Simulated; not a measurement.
# As2Mn2O7, PBE: a self-consistent calculation at fixed positions

Program: an electronic-structure code (development build), plane waves with its own PAW datasets. The cell is a slab in vacuum. It was generated, and needn't be a real material.

## Input

Lengths are in Å, energies in eV and positions fractional. Keys for the starting density, mixing and convergence are left out.

```yaml
crystal:
  lattice:
    - [5.470714, 0.0, 0.0]
    - [0.529084, -4.657036, 0.0]
    - [0.0, 0.0, 21.08768848]
  atoms:
    - { symbol: As, position: [0.711818, 0.445808, 0.44135098] }
    - { symbol: As, position: [0.04161, 0.746639, 0.5571548] }
    - { symbol: Mn, position: [0.503145, 0.172776, 0.57381329] }
    - { symbol: Mn, position: [0.248949, 0.039025, 0.42012892] }
    - { symbol: O, position: [0.559634, 0.712051, 0.40307879] }
    - { symbol: O, position: [0.171177, 0.465465, 0.59692121] }
    - { symbol: O, position: [0.888844, 0.621073, 0.49690655] }
    - { symbol: O, position: [0.504518, 0.309645, 0.478759] }
    - { symbol: O, position: [0.861397, 0.981657, 0.59564475] }
    - { symbol: O, position: [0.246741, 0.915297, 0.51763542] }
    - { symbol: O, position: [0.90206, 0.254036, 0.40560847] }
  symmetry: { detect: false, time_reversal: true }
kpoints:
  mp_grid: { grid: [4, 4, 1], shift: [0.0, 0.0, 0.0] }
magnetization:
  spin_polarized: true
scf:
  occupations: { method: fermi_dirac }
  lower_state_search: "off"
hamiltonian:
  pseudopotentials: { kind: paw }
  xc: pbe
efield:
  axis: 3
  dipole_correction: true
  amplitude: 0.202
basis:
  ecutwfc: 420
```

## Result

- Free energy: -21475.1693 eV per cell, -1952.2881 eV per atom (its zero depends on the PAW datasets)
- Energy extrapolated to zero smearing: -21475.1693 eV per cell
- Valence electrons: 102
- k-points at the start of the run: 10
- Spin: collinear
- Total spin moment of the cell: about 0.0 μB

Electrons near each atom are the smooth valence density's integral over a sphere (radii in Å: As 1.40, Mn 1.40, O 0.95). The spheres may overlap, only waves up to 11 Å⁻¹ are summed, and the values aren't ionic charges. The spin moments are the program's own, from other spheres that don't overlap.

| Atom | Electrons | Spin moment, μB |
|---|---|---|
| As 1 | 18.08 | 0.00 |
| As 2 | 17.40 | 0.00 |
| Mn 3 | 13.84 | -4.07 |
| Mn 4 | 13.83 | 4.02 |
| O 5 | 5.81 | 0.03 |
| O 6 | 5.76 | -0.02 |
| O 7 | 5.95 | 0.00 |
| O 8 | 5.93 | -0.01 |
| O 9 | 5.83 | -0.02 |
| O 10 | 5.82 | 0.02 |
| O 11 | 6.04 | 0.02 |

Long-wave Fourier components of the smooth valence density, as its integral over the cell times exp(-iG·r), in electrons:

| h k l | d, Å | Re | Im |
|---|---|---|---|
| 0 0 1 | 21.088 | -91.5 | -0.85 |
| 0 0 2 | 10.544 | 63.4 | 1.30 |
| 0 0 3 | 7.029 | -26.8 | -1.13 |
| 1 0 0 | 5.436 | 0.92 | -0.76 |
| 0 0 4 | 5.272 | -7.28 | 0.38 |
| 1 0 1 | 5.264 | 2.73 | 4.99 |
| 1 0 -1 | 5.264 | -4.17 | -3.73 |
| 1 0 2 | 4.832 | -5.95 | -7.73 |
| 1 0 -2 | 4.832 | 6.55 | 7.26 |
| 0 1 0 | 4.657 | 3.54 | -5.08 |
| 0 1 1 | 4.548 | -5.27 | 6.44 |
| 0 1 -1 | 4.548 | 0.23 | 1.49 |
| 1 0 3 | 4.300 | 8.03 | 8.38 |
| 1 0 -3 | 4.300 | -8.06 | -9.14 |

This state isn't known to be the ground state.
